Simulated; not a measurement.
# Cl8Ag2Au2, PBE: a self-consistent calculation at fixed positions

Program: an electronic-structure code (development build), plane waves with its own PAW datasets. The cell is a crystal's, with a point defect. It was generated, and needn't be a real material.

## Input

Lengths are in Å, energies in eV and positions fractional. Keys for the starting density, mixing and convergence are left out.

```yaml
crystal:
  lattice:
    - [0.010998, 4.137953, -0.006554]
    - [3.087776, -2.069533, 5.434944]
    - [10.229463, 2.104993, -5.44122]
  atoms:
    - { symbol: Cl, position: [0.241079, 0.118944, 0.16537] }
    - { symbol: Cl, position: [0.877217, 0.376066, 0.345445] }
    - { symbol: Cl, position: [0.670987, 0.863037, 0.860989] }
    - { symbol: Cl, position: [0.219035, 0.618565, 0.658058] }
    - { symbol: Cl, position: [0.2419, 0.330821, 0.888591] }
    - { symbol: Cl, position: [0.354501, 0.146487, 0.601397] }
    - { symbol: Cl, position: [0.793169, 0.695621, 0.077522] }
    - { symbol: Ag, position: [0.661459, 0.811456, 0.402753] }
    - { symbol: Cl, position: [0.748438, 0.271926, 0.765566] }
    - { symbol: Ag, position: [0.285858, 0.754694, 0.237475] }
    - { symbol: Au, position: [0.998816, 0.995798, 0.00658] }
    - { symbol: Au, position: [0.480152, 0.515206, 0.506844] }
kpoints:
  mp_grid: { grid: [5, 3, 2], shift: [0.0, 0.5, 0.0] }
magnetization:
  spin_polarized: false
scf:
  occupations: { method: fermi_dirac, width: 0.0331 }
  lower_state_search: "off"
hamiltonian:
  pseudopotentials: { kind: paw }
  xc: pbe
total_charge: -2
basis:
  ecutwfc: 420
```

## Result

- Free energy: -50100.2798 eV per cell, -4175.0233 eV per atom (its zero depends on the PAW datasets)
- Energy extrapolated to zero smearing: -50100.2593 eV per cell
- Valence electrons: 134
- k-points at the start of the run: 16
- Spin: not polarised

Electrons near each atom are the smooth valence density's integral over a sphere (radii in Å: Cl 1.28, Ag 1.40, Au 1.40). The spheres may overlap, only waves up to 11 Å⁻¹ are summed, and the values aren't ionic charges.

| Atom | Electrons |
|---|---|
| Cl 1 | 6.32 |
| Cl 2 | 6.18 |
| Cl 3 | 6.26 |
| Cl 4 | 6.42 |
| Cl 5 | 6.21 |
| Cl 6 | 6.20 |
| Cl 7 | 6.63 |
| Ag 8 | 18.40 |
| Cl 9 | 6.16 |
| Ag 10 | 17.98 |
| Au 11 | 18.32 |
| Au 12 | 18.31 |

Long-wave Fourier components of the smooth valence density, as its integral over the cell times exp(-iG·r), in electrons:

| h k l | d, Å | Re | Im |
|---|---|---|---|
| 0 0 1 | 11.575 | -7.15 | -17.5 |
| 0 1 0 | 6.248 | 4.51 | 24.9 |
| 0 0 2 | 5.788 | 13.8 | 7.64 |
| 0 1 1 | 5.566 | 55.9 | -13.3 |
| 0 1 -1 | 5.433 | 3.36 | -1.55 |
| 0 1 2 | 4.308 | -3.78 | -0.74 |
| 0 1 -2 | 4.186 | 7.97 | -3.28 |
| 1 0 1 | 3.882 | 28.7 | -4.18 |
| 1 -1 0 | 3.875 | 22.7 | 16.0 |
| 1 -1 1 | 3.871 | 6.09 | -4.63 |
| 1 0 0 | 3.863 | -10.2 | -4.44 |
| 0 0 3 | 3.858 | -0.78 | 1.57 |
| 1 0 2 | 3.522 | -24.5 | 9.43 |
| 1 -1 -1 | 3.506 | 1.77 | -15.0 |

This state isn't known to be the ground state.
